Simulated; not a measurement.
# FeSnBi2S4, PBE: a self-consistent calculation at fixed positions

Program: an electronic-structure code (development build), plane waves with its own PAW datasets. The cell is a known structure type with other elements put in, then strained and with its atoms displaced. It was generated, and needn't be a real material.

## Input

Lengths are in Å, energies in eV and positions fractional. Keys for the starting density, mixing and convergence are left out.

```yaml
crystal:
  lattice:
    - [-0.142294, 5.859688, -0.176391]
    - [5.992318, -0.142294, -0.237621]
    - [3.151869, 3.027098, -5.968275]
  atoms:
    - { symbol: Fe, position: [0.006756, 0.026349, 0.97289] }
    - { symbol: Sn, position: [0.510333, 0.5158, 0.99247] }
    - { symbol: Bi, position: [0.262138, 0.748175, 0.506782] }
    - { symbol: Bi, position: [0.763055, 0.244723, 0.499592] }
    - { symbol: S, position: [0.371495, 0.364377, 0.747215] }
    - { symbol: S, position: [0.62272, 0.125171, 0.248229] }
    - { symbol: S, position: [0.8578, 0.89293, 0.740152] }
    - { symbol: S, position: [0.11878, 0.610383, 0.26313] }
kpoints:
  mp_grid: { grid: [4, 4, 3], shift: [0.0, 0.0, 0.5] }
magnetization:
  spin_polarized: false
scf:
  occupations: { method: fermi_dirac }
  lower_state_search: "off"
hamiltonian:
  pseudopotentials: { kind: paw }
  xc: pbe
basis:
  ecutwfc: 420
```

## Result

- Free energy: -38900.8602 eV per cell, -4862.6075 eV per atom (its zero depends on the PAW datasets)
- Energy extrapolated to zero smearing: -38900.6852 eV per cell
- Valence electrons: 84
- k-points at the start of the run: 26
- Spin: not polarised

Electrons near each atom are the smooth valence density's integral over a sphere (radii in Å: Fe 1.40, Sn 1.40, Bi 1.40, S 1.32). The spheres may overlap, only waves up to 11 Å⁻¹ are summed, and the values aren't ionic charges.

| Atom | Electrons |
|---|---|
| Fe 1 | 15.27 |
| Sn 2 | 12.32 |
| Bi 3 | 12.94 |
| Bi 4 | 13.08 |
| S 5 | 5.46 |
| S 6 | 5.48 |
| S 7 | 5.61 |
| S 8 | 5.49 |

Long-wave Fourier components of the smooth valence density, as its integral over the cell times exp(-iG·r), in electrons:

| h k l | d, Å | Re | Im |
|---|---|---|---|
| 0 0 1 | 5.739 | 0.86 | 3.52 |
| 0 1 1 | 5.483 | 2.50 | 1.07 |
| 1 0 1 | 5.346 | 2.61 | 1.70 |
| 0 1 0 | 5.130 | 3.26 | -2.17 |
| 1 0 0 | 5.083 | 2.74 | 0.39 |
| 1 -1 0 | 4.290 | 2.49 | 4.98 |
| 1 1 1 | 4.074 | 2.84 | -0.49 |
| 1 1 2 | 3.489 | 40.1 | -13.8 |
| 1 -1 -1 | 3.457 | 39.7 | -15.1 |
| 1 -1 1 | 3.416 | 37.8 | 14.8 |
| 0 1 2 | 3.348 | 3.61 | 2.11 |
| 1 0 2 | 3.297 | 2.74 | 3.39 |
| 1 1 0 | 3.178 | 35.8 | 6.89 |
| 1 0 -1 | 3.114 | 2.51 | -1.30 |

This state isn't known to be the ground state.
